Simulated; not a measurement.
# Pt2Cl2B2F8, RPBE: a self-consistent calculation at fixed positions

Program: an electronic-structure code (development build), plane waves with its own PAW datasets. The cell is a known structure type with other elements put in, then strained and with its atoms displaced. It was generated, and needn't be a real material.

## Input

Lengths are in Å, energies in eV and positions fractional. Keys for the starting density, mixing and convergence are left out.

```yaml
crystal:
  lattice:
    - [4.910902, -3.8e-05, 1.2e-05]
    - [-6.8e-05, 8.78381, 0.000315]
    - [1.1e-05, 0.00016, 4.446856]
  atoms:
    - { symbol: Pt, position: [0.010242, 0.706608, 0.972966] }
    - { symbol: Pt, position: [0.503421, 0.301929, 0.512023] }
    - { symbol: Cl, position: [0.52075, 0.49739, 0.988263] }
    - { symbol: Cl, position: [0.030511, 0.464612, 0.473758] }
    - { symbol: B, position: [0.484164, 0.867321, 0.417701] }
    - { symbol: B, position: [0.005848, 0.139433, 0.896185] }
    - { symbol: F, position: [0.49723, 0.852181, 0.079852] }
    - { symbol: F, position: [0.99594, 0.131036, 0.586861] }
    - { symbol: F, position: [0.282836, 0.807453, 0.445898] }
    - { symbol: F, position: [0.218965, 0.202956, 0.98052] }
    - { symbol: F, position: [0.710153, 0.786586, 0.460151] }
    - { symbol: F, position: [0.787669, 0.204053, 0.986008] }
    - { symbol: F, position: [0.504361, 0.015686, 0.485407] }
    - { symbol: F, position: [0.010374, 0.98103, 0.984186] }
kpoints:
  mp_grid: { grid: [4, 2, 4], shift: [0.5, 0.5, 0.0] }
magnetization:
  spin_polarized: false
scf:
  occupations: { method: fermi_dirac }
  lower_state_search: "off"
hamiltonian:
  pseudopotentials: { kind: paw }
  xc: rpbe
basis:
  ecutwfc: 420
```

## Result

- Free energy: -34031.7393 eV per cell, -2430.8385 eV per atom (its zero depends on the PAW datasets)
- Energy extrapolated to zero smearing: -34031.4702 eV per cell
- Valence electrons: 112
- k-points at the start of the run: 16
- Spin: not polarised

Electrons near each atom are the smooth valence density's integral over a sphere (radii in Å: Pt 1.40, Cl 1.28, B 1.15, F 0.96). The spheres may overlap, only waves up to 11 Å⁻¹ are summed, and the values aren't ionic charges.

| Atom | Electrons |
|---|---|
| Pt 1 | 16.21 |
| Pt 2 | 16.26 |
| Cl 3 | 6.01 |
| Cl 4 | 6.01 |
| B 5 | 8.22 |
| B 6 | 7.68 |
| F 7 | 6.78 |
| F 8 | 6.86 |
| F 9 | 7.09 |
| F 10 | 6.97 |
| F 11 | 6.90 |
| F 12 | 6.94 |
| F 13 | 6.89 |
| F 14 | 6.82 |

Long-wave Fourier components of the smooth valence density, as its integral over the cell times exp(-iG·r), in electrons:

| h k l | d, Å | Re | Im |
|---|---|---|---|
| 0 1 0 | 8.784 | 11.1 | -0.76 |
| 1 0 0 | 4.911 | -0.20 | -1.49 |
| 0 0 1 | 4.447 | 0.42 | 1.12 |
| 0 2 0 | 4.392 | -24.3 | 3.63 |
| 1 -1 0 | 4.287 | 0.23 | -9.64 |
| 1 1 0 | 4.286 | 2.28 | 8.16 |
| 0 1 1 | 3.967 | 9.33 | 9.75 |
| 0 1 -1 | 3.967 | -8.93 | 11.1 |
| 1 0 1 | 3.296 | 23.5 | 8.87 |
| 1 0 -1 | 3.296 | 24.4 | -9.92 |
| 1 -2 0 | 3.274 | -1.28 | 24.9 |
| 1 2 0 | 3.274 | 1.34 | -26.3 |
| 0 2 1 | 3.125 | 7.97 | -16.5 |
| 0 2 -1 | 3.125 | -11.6 | -15.7 |

This state isn't known to be the ground state.
